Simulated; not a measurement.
# Hg4Sr4Ca4, PBE: a self-consistent calculation at fixed positions

Program: an electronic-structure code (development build), plane waves with its own PAW datasets. The cell is a known structure type with other elements put in, at an estimated volume, with no exact symmetry. It was generated, and needn't be a real material.

## Input

Lengths are in Å, energies in eV and positions fractional. Keys for the starting density, mixing and convergence are left out.

```yaml
crystal:
  lattice:
    - [8.2807608, -0.00500915, 0.00070638]
    - [-0.00305527, 5.03054959, -0.02576221]
    - [0.00080916, -0.0483573, 9.42296402]
  atoms:
    - { symbol: Hg, position: [0.261616, 0.272746, 0.389023] }
    - { symbol: Hg, position: [0.229417, 0.762238, 0.872922] }
    - { symbol: Hg, position: [0.781228, 0.230775, 0.103267] }
    - { symbol: Hg, position: [0.737991, 0.751862, 0.593997] }
    - { symbol: Sr, position: [0.031066, 0.226857, 0.678138] }
    - { symbol: Sr, position: [0.463522, 0.747259, 0.171581] }
    - { symbol: Sr, position: [0.545528, 0.295268, 0.818805] }
    - { symbol: Sr, position: [0.959946, 0.745514, 0.326793] }
    - { symbol: Ca, position: [0.15238, 0.252131, 0.047614] }
    - { symbol: Ca, position: [0.336891, 0.74038, 0.567924] }
    - { symbol: Ca, position: [0.643459, 0.244209, 0.4181] }
    - { symbol: Ca, position: [0.838756, 0.75906, 0.912854] }
kpoints:
  mp_grid: { grid: [2, 4, 2], shift: [0.0, 0.5, 0.0] }
magnetization:
  spin_polarized: false
scf:
  occupations: { method: gaussian, width: 0.0107 }
hamiltonian:
  pseudopotentials: { kind: paw }
  xc: pbe
basis:
  ecutwfc: 420
```

## Result

- Free energy: -76702.0810 eV per cell, -6391.8401 eV per atom (its zero depends on the PAW datasets)
- Energy extrapolated to zero smearing: -76702.0804 eV per cell
- Valence electrons: 160
- k-points at the start of the run: 8
- Spin: not polarised

Electrons near each atom are the smooth valence density's integral over a sphere (radii in Å: Hg 1.40, Sr 1.40, Ca 1.40). The spheres may overlap, only waves up to 11 Å⁻¹ are summed, and the values aren't ionic charges.

| Atom | Electrons |
|---|---|
| Hg 1 | 18.63 |
| Hg 2 | 18.65 |
| Hg 3 | 18.64 |
| Hg 4 | 18.65 |
| Sr 5 | 8.02 |
| Sr 6 | 7.99 |
| Sr 7 | 8.01 |
| Sr 8 | 8.01 |
| Ca 9 | 8.44 |
| Ca 10 | 8.46 |
| Ca 11 | 8.44 |
| Ca 12 | 8.46 |

Long-wave Fourier components of the smooth valence density, as its integral over the cell times exp(-iG·r), in electrons:

| h k l | d, Å | Re | Im |
|---|---|---|---|
| 0 0 1 | 9.423 | -1.78 | 2.27 |
| 1 0 0 | 8.281 | 3.13 | 0.42 |
| 1 0 1 | 6.221 | 11.4 | 2.00 |
| 1 0 -1 | 6.220 | 7.61 | -0.76 |
| 0 1 0 | 5.030 | -0.01 | 0.56 |
| 0 0 2 | 4.711 | 15.1 | 4.57 |
| 0 1 -1 | 4.457 | 32.6 | -4.14 |
| 0 1 1 | 4.419 | -25.9 | -2.79 |
| 1 -1 0 | 4.302 | 3.64 | 4.46 |
| 1 1 0 | 4.297 | 3.29 | 2.34 |
| 2 0 0 | 4.140 | -47.9 | 1.06 |
| 1 0 2 | 4.095 | 37.4 | 3.80 |
| 1 0 -2 | 4.095 | -36.3 | 4.29 |
| 1 -1 1 | 3.926 | -23.0 | 1.54 |

This state isn't known to be the ground state.
